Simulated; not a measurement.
# Ba2Y2Ag2Te6, PBE: a self-consistent calculation at fixed positions

Program: an electronic-structure code (development build), plane waves with its own PAW datasets. The cell is strained, with displaced atoms. It was generated, and needn't be a real material.

## Input

Lengths are in Å, energies in eV and positions fractional. Keys for the starting density, mixing and convergence are left out.

```yaml
crystal:
  lattice:
    - [4.555267, 0.054858, 0.007247]
    - [2.186623, -7.675562, -0.148154]
    - [-0.018349, -0.231631, -11.782985]
  atoms:
    - { symbol: Ba, position: [0.767007, 0.496466, 0.744071] }
    - { symbol: Ba, position: [0.240381, 0.518567, 0.243528] }
    - { symbol: "Y", position: [0.04733, 0.977357, 0.013344] }
    - { symbol: "Y", position: [0.023086, 0.980025, 0.489013] }
    - { symbol: Ag, position: [0.50924, 0.035027, 0.755295] }
    - { symbol: Ag, position: [0.63152, 0.955359, 0.24636] }
    - { symbol: Te, position: [0.328961, 0.329046, 0.930875] }
    - { symbol: Te, position: [0.626554, 0.726915, 0.443653] }
    - { symbol: Te, position: [0.601134, 0.669008, 0.043883] }
    - { symbol: Te, position: [0.320191, 0.291282, 0.533751] }
    - { symbol: Te, position: [0.062827, 0.837351, 0.721793] }
    - { symbol: Te, position: [0.893483, 0.169265, 0.258686] }
kpoints:
  mp_grid: { grid: [4, 3, 2], shift: [0.0, 0.5, 0.0] }
magnetization:
  spin_polarized: false
scf:
  occupations: { method: fermi_dirac }
  lower_state_search: "off"
hamiltonian:
  pseudopotentials: { kind: paw }
  xc: pbe
basis:
  ecutwfc: 420
```

## Result

- Free energy: -76669.6774 eV per cell, -6389.1398 eV per atom (its zero depends on the PAW datasets)
- Energy extrapolated to zero smearing: -76669.6712 eV per cell
- Valence electrons: 176
- k-points at the start of the run: 14
- Spin: not polarised

Electrons near each atom are the smooth valence density's integral over a sphere (radii in Å: Ba 1.40, Y 1.40, Ag 1.40, Te 1.40). The spheres may overlap, only waves up to 11 Å⁻¹ are summed, and the values aren't ionic charges.

| Atom | Electrons |
|---|---|
| Ba 1 | 7.34 |
| Ba 2 | 7.34 |
| Y 3 | 8.61 |
| Y 4 | 8.78 |
| Ag 5 | 17.97 |
| Ag 6 | 18.19 |
| Te 7 | 14.10 |
| Te 8 | 14.19 |
| Te 9 | 14.13 |
| Te 10 | 14.10 |
| Te 11 | 14.24 |
| Te 12 | 14.34 |

Long-wave Fourier components of the smooth valence density, as its integral over the cell times exp(-iG·r), in electrons:

| h k l | d, Å | Re | Im |
|---|---|---|---|
| 0 0 1 | 11.776 | -3.29 | -1.55 |
| 0 1 0 | 7.697 | 31.5 | 4.14 |
| 0 1 1 | 6.562 | -6.19 | -2.19 |
| 0 1 -1 | 6.330 | -9.98 | 1.34 |
| 0 0 2 | 5.888 | -13.9 | 2.28 |
| 0 1 2 | 4.768 | -23.0 | 0.09 |
| 0 1 -2 | 4.590 | -36.0 | 3.66 |
| 1 0 0 | 4.396 | -19.5 | 6.07 |
| 1 1 0 | 4.339 | -17.7 | 9.76 |
| 1 0 -1 | 4.137 | -27.8 | 1.23 |
| 1 0 1 | 4.100 | 17.6 | -2.94 |
| 1 1 1 | 4.083 | -4.40 | -8.78 |
| 1 1 -1 | 4.060 | 14.5 | 4.52 |
| 0 0 3 | 3.925 | 0.83 | -2.30 |

This state isn't known to be the ground state.
